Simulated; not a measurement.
# NaBr6YCs2, r2SCAN: a self-consistent calculation at fixed positions

Program: an electronic-structure code (development build), plane waves with its own PAW datasets. The cell is strained, with displaced atoms. It was generated, and needn't be a real material.

## Input

Lengths are in Å, energies in eV and positions fractional. Keys for the starting density, mixing and convergence are left out.

```yaml
crystal:
  lattice:
    - [0.113562, 5.800303, 5.885137]
    - [5.8888, 0.116151, 5.882547]
    - [5.994853, 5.903766, 0.010099]
  atoms:
    - { symbol: Na, position: [0.495561, 0.498816, 0.501208] }
    - { symbol: Br, position: [0.762519, 0.266312, 0.235235] }
    - { symbol: Br, position: [0.238687, 0.770464, 0.244078] }
    - { symbol: Br, position: [0.253371, 0.744744, 0.764149] }
    - { symbol: Br, position: [0.751176, 0.245586, 0.751781] }
    - { symbol: Br, position: [0.245852, 0.256503, 0.749242] }
    - { symbol: Br, position: [0.742322, 0.758384, 0.239158] }
    - { symbol: "Y", position: [0.002038, 0.995604, 0.994387] }
    - { symbol: Cs, position: [0.234674, 0.260911, 0.256558] }
    - { symbol: Cs, position: [0.75385, 0.756288, 0.736848] }
kpoints:
  mp_grid: { grid: [3, 3, 3], shift: [0.0, 0.0, 0.5] }
magnetization:
  spin_polarized: false
scf:
  occupations: { method: methfessel_paxton, width: 0.1192 }
  lower_state_search: "off"
hamiltonian:
  pseudopotentials: { kind: paw }
  xc: r2scan
basis:
  ecutwfc: 500
```

## Result

- Free energy: -33498.0496 eV per cell, -3349.8050 eV per atom (its zero depends on the PAW datasets)
- Energy extrapolated to zero smearing: -33498.0496 eV per cell
- Valence electrons: 80
- k-points at the start of the run: 14
- Spin: not polarised

Electrons near each atom are the smooth valence density's integral over a sphere (radii in Å: Na 1.40, Br 1.40, Y 1.40, Cs 1.40). The spheres may overlap, only waves up to 11 Å⁻¹ are summed, and the values aren't ionic charges.

| Atom | Electrons |
|---|---|
| Na 1 | 8.21 |
| Br 2 | 6.10 |
| Br 3 | 6.12 |
| Br 4 | 6.12 |
| Br 5 | 6.12 |
| Br 6 | 6.10 |
| Br 7 | 6.10 |
| Y 8 | 8.61 |
| Cs 9 | 6.66 |
| Cs 10 | 6.66 |

Long-wave Fourier components of the smooth valence density, as its integral over the cell times exp(-iG·r), in electrons:

| h k l | d, Å | Re | Im |
|---|---|---|---|
| 1 1 1 | 6.850 | 0.29 | 0.17 |
| 0 0 1 | 6.834 | 1.68 | 0.35 |
| 1 0 0 | 6.674 | 2.23 | -0.29 |
| 0 1 0 | 6.670 | 0.71 | 0.12 |
| 0 1 1 | 5.882 | 14.9 | 0.81 |
| 1 1 0 | 5.879 | 14.8 | -0.42 |
| 1 0 1 | 5.791 | 14.9 | -0.59 |
| 1 1 2 | 4.206 | 14.9 | 2.23 |
| 1 2 1 | 4.161 | 14.8 | 1.07 |
| 1 0 -1 | 4.155 | 14.8 | 0.70 |
| 2 1 1 | 4.130 | 14.7 | -0.96 |
| 0 1 -1 | 4.121 | 14.7 | 0.34 |
| 1 -1 0 | 4.051 | 14.6 | 0.85 |
| 1 2 2 | 3.581 | -2.87 | 0.57 |

This state isn't known to be the ground state.
